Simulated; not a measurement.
# O3CoNd, PBEsol +U: a self-consistent calculation at fixed positions

Program: an electronic-structure code (development build), plane waves with its own PAW datasets. The cell is strained, with displaced atoms. It was generated, and needn't be a real material.

## Input

Lengths are in Å, energies in eV and positions fractional. Keys for the starting density, mixing and convergence are left out.

```yaml
crystal:
  lattice:
    - [3.833552, -0.003705, -0.04039]
    - [-0.003705, 3.701972, -0.018138]
    - [-0.04039, -0.018138, 3.663608]
  atoms:
    - { symbol: O, position: [0.454637, 0.502996, 0.987412] }
    - { symbol: O, position: [0.998659, 0.513953, 0.493836] }
    - { symbol: O, position: [0.448796, 0.03243, 0.457817] }
    - { symbol: Co, position: [0.525689, 0.466705, 0.43901], spin: 3.0 }
    - { symbol: Nd, position: [0.010833, 0.006842, 0.998213], spin: -3.0 }
kpoints:
  mp_grid: { grid: [5, 5, 5], shift: [0.5, 0.5, 0.0] }
magnetization:
  spin_polarized: true
scf:
  occupations: { method: gaussian, width: 0.0107 }
hamiltonian:
  pseudopotentials: { kind: paw }
  xc: pbesol
  hubbard:
    sites:
      - { species: Co, l: d, u_eff: 6.16 }
      - { species: Nd, l: f, u_eff: 4.35 }
    projectors: all-electron-ortho-atomic
basis:
  ecutwfc: 420
```

## Result

- Free energy: -14009.1232 eV per cell, -2801.8246 eV per atom (its zero depends on the PAW datasets)
- Energy extrapolated to zero smearing: -14009.1232 eV per cell
- Valence electrons: 49
- k-points at the start of the run: 63
- Spin: collinear
- Total spin moment of the cell: about -3.0 μB

Electrons near each atom are the smooth valence density's integral over a sphere (radii in Å: O 0.95, Co 1.39, Nd 1.40). The spheres may overlap, only waves up to 11 Å⁻¹ are summed, and the values aren't ionic charges. The spin moments are the program's own, from other spheres that don't overlap.

| Atom | Electrons | Spin moment, μB |
|---|---|---|
| O 1 | 5.81 | 0.02 |
| O 2 | 5.71 | 0.02 |
| O 3 | 5.85 | 0.02 |
| Co 4 | 18.95 | -0.01 |
| Nd 5 | 11.46 | -2.89 |

Long-wave Fourier components of the smooth valence density, as its integral over the cell times exp(-iG·r), in electrons:

| h k l | d, Å | Re | Im |
|---|---|---|---|
| 1 0 0 | 3.833 | -9.83 | -1.36 |
| 0 1 0 | 3.702 | -10.2 | -3.66 |
| 0 0 1 | 3.663 | -9.30 | -6.09 |
| 1 0 -1 | 2.677 | 11.5 | -7.05 |
| 1 -1 0 | 2.666 | 12.7 | -5.66 |
| 1 1 0 | 2.660 | 12.9 | 0.84 |
| 1 0 1 | 2.620 | 12.2 | 2.83 |
| 0 1 -1 | 2.617 | 13.1 | -0.56 |
| 0 1 1 | 2.591 | 10.8 | 5.57 |
| 1 1 -1 | 2.175 | 4.13 | 2.70 |
| 1 -1 -1 | 2.163 | 6.26 | 8.70 |
| 1 -1 1 | 2.147 | 2.27 | 3.94 |
| 1 1 1 | 2.130 | 3.91 | -2.38 |
| 2 0 0 | 1.916 | 19.0 | -0.03 |

This state isn't known to be the ground state. An open f shell has many self-consistent states, and a run often ends in a higher one.
